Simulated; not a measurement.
# Li3LaBi2, r2SCAN: a self-consistent calculation at fixed positions

Program: an electronic-structure code (development build), plane waves with its own PAW datasets. The cell is a slab in vacuum. It was generated, and needn't be a real material.

## Input

Lengths are in Å, energies in eV and positions fractional. Keys for the starting density, mixing and convergence are left out.

```yaml
crystal:
  lattice:
    - [4.752889, 0.0, 0.0]
    - [0.142742, -7.494403, 0.0]
    - [0.0, 0.0, 12.760037]
  atoms:
    - { symbol: Li, position: [0.252671, 0.642578, 0.059488] }
    - { symbol: Li, position: [0.247751, 0.35051, 0.261305] }
    - { symbol: Li, position: [0.780709, 0.487919, 0.157682] }
    - { symbol: La, position: [0.725391, 0.973374, 0.145713] }
    - { symbol: Bi, position: [0.258839, 0.259837, 0.045916] }
    - { symbol: Bi, position: [0.231003, 0.715719, 0.262582] }
kpoints:
  mp_grid: { grid: [4, 3, 1], shift: [0.5, 0.0, 0.0] }
magnetization:
  spin_polarized: false
scf:
  occupations: { method: fermi_dirac }
  lower_state_search: "off"
hamiltonian:
  pseudopotentials: { kind: paw }
  xc: r2scan
basis:
  ecutwfc: 500
```

## Result

- Free energy: -31703.2857 eV per cell, -5283.8810 eV per atom (its zero depends on the PAW datasets)
- Energy extrapolated to zero smearing: -31703.2623 eV per cell
- Valence electrons: 50
- k-points at the start of the run: 6
- Spin: not polarised

Electrons near each atom are the smooth valence density's integral over a sphere (radii in Å: Li 1.40, La 1.40, Bi 1.40). The spheres may overlap, only waves up to 11 Å⁻¹ are summed, and the values aren't ionic charges.

| Atom | Electrons |
|---|---|
| Li 1 | 2.59 |
| Li 2 | 2.53 |
| Li 3 | 2.47 |
| La 4 | 8.08 |
| Bi 5 | 12.90 |
| Bi 6 | 12.95 |

Long-wave Fourier components of the smooth valence density, as its integral over the cell times exp(-iG·r), in electrons:

| h k l | d, Å | Re | Im |
|---|---|---|---|
| 0 0 1 | 12.760 | 23.0 | -32.9 |
| 0 1 0 | 7.494 | -0.76 | 0.93 |
| 0 1 1 | 6.462 | 10.5 | -10.4 |
| 0 1 -1 | 6.462 | -7.09 | -11.7 |
| 0 0 2 | 6.380 | -5.85 | -17.0 |
| 0 1 2 | 4.858 | -4.45 | -22.0 |
| 0 1 -2 | 4.858 | 7.06 | -14.5 |
| 1 0 0 | 4.752 | 0.13 | -18.6 |
| 1 0 1 | 4.453 | -11.5 | -7.38 |
| 1 0 -1 | 4.453 | 9.27 | -5.92 |
| 0 0 3 | 4.253 | 2.36 | -0.47 |
| 1 1 0 | 4.048 | -2.61 | 10.4 |
| 1 -1 0 | 3.979 | -0.44 | 7.19 |
| 1 1 1 | 3.859 | -2.10 | 0.14 |

This state isn't known to be the ground state.
